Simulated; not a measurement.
# F2Ba2O2Pd, PBE: a self-consistent calculation at fixed positions

Program: an electronic-structure code (development build), plane waves with its own PAW datasets. The cell matches entry 7117865 of the Crystallography Open Database, at 1.043 times its volume per atom.

## Input

Lengths are in Å, energies in eV and positions fractional. Keys for the starting density, mixing and convergence are left out.

```yaml
crystal:
  lattice:
    - [0.0, 4.198282, 0.0]
    - [4.198282, 0.0, 0.0]
    - [2.099141, 2.099141, -7.122162]
  atoms:
    - { symbol: F, position: [0.75, 0.25, 0.5] }
    - { symbol: F, position: [0.25, 0.75, 0.5] }
    - { symbol: Ba, position: [0.3652, 0.3652, 0.2696] }
    - { symbol: Ba, position: [0.6348, 0.6348, 0.7304] }
    - { symbol: O, position: [0.5, 0.0, 0.0] }
    - { symbol: O, position: [0.0, 0.5, 0.0] }
    - { symbol: Pd, position: [0.0, 0.0, 0.0] }
kpoints:
  mp_grid: { grid: [5, 5, 3], shift: [0.5, 0.5, 0.5] }
magnetization:
  spin_polarized: false
scf:
  occupations: { method: fermi_dirac }
  lower_state_search: "off"
hamiltonian:
  pseudopotentials: { kind: paw }
  xc: pbe
basis:
  ecutwfc: 420
```

## Result

- Free energy: -21630.7818 eV per cell, -3090.1117 eV per atom (its zero depends on the PAW datasets)
- Energy extrapolated to zero smearing: -21630.7415 eV per cell
- Valence electrons: 64
- k-points at the start of the run: 24
- Spin: not polarised

Electrons near each atom are the smooth valence density's integral over a sphere (radii in Å: F 0.96, Ba 1.40, O 0.95, Pd 1.40). The spheres may overlap, only waves up to 11 Å⁻¹ are summed, and the values aren't ionic charges.

| Atom | Electrons |
|---|---|
| F 1 | 6.71 |
| F 2 | 6.71 |
| Ba 3 | 7.39 |
| Ba 4 | 7.39 |
| O 5 | 5.59 |
| O 6 | 5.59 |
| Pd 7 | 17.30 |

Long-wave Fourier components of the smooth valence density, as its integral over the cell times exp(-iG·r), in electrons:

| h k l | d, Å | Re | Im |
|---|---|---|---|
| 0 0 1 | 7.122 | 12.5 | 0.00 |
| 0 1 0 | 4.027 | 6.79 | 0.00 |
| 0 1 1 | 4.027 | 6.79 | 0.00 |
| 1 0 0 | 4.027 | 6.79 | 0.00 |
| 1 0 1 | 4.027 | 6.79 | 0.00 |
| 0 0 2 | 3.561 | 26.1 | 0.00 |
| 0 1 2 | 3.145 | 18.2 | 0.00 |
| 0 1 -1 | 3.145 | 18.2 | 0.00 |
| 1 0 2 | 3.145 | 18.2 | 0.00 |
| 1 0 -1 | 3.145 | 18.2 | 0.00 |
| 1 1 1 | 2.969 | -1.69 | 0.00 |
| 1 -1 0 | 2.969 | -1.69 | 0.00 |
| 1 1 0 | 2.740 | 12.2 | 0.00 |
| 1 1 2 | 2.740 | 12.2 | 0.00 |

This state isn't known to be the ground state.
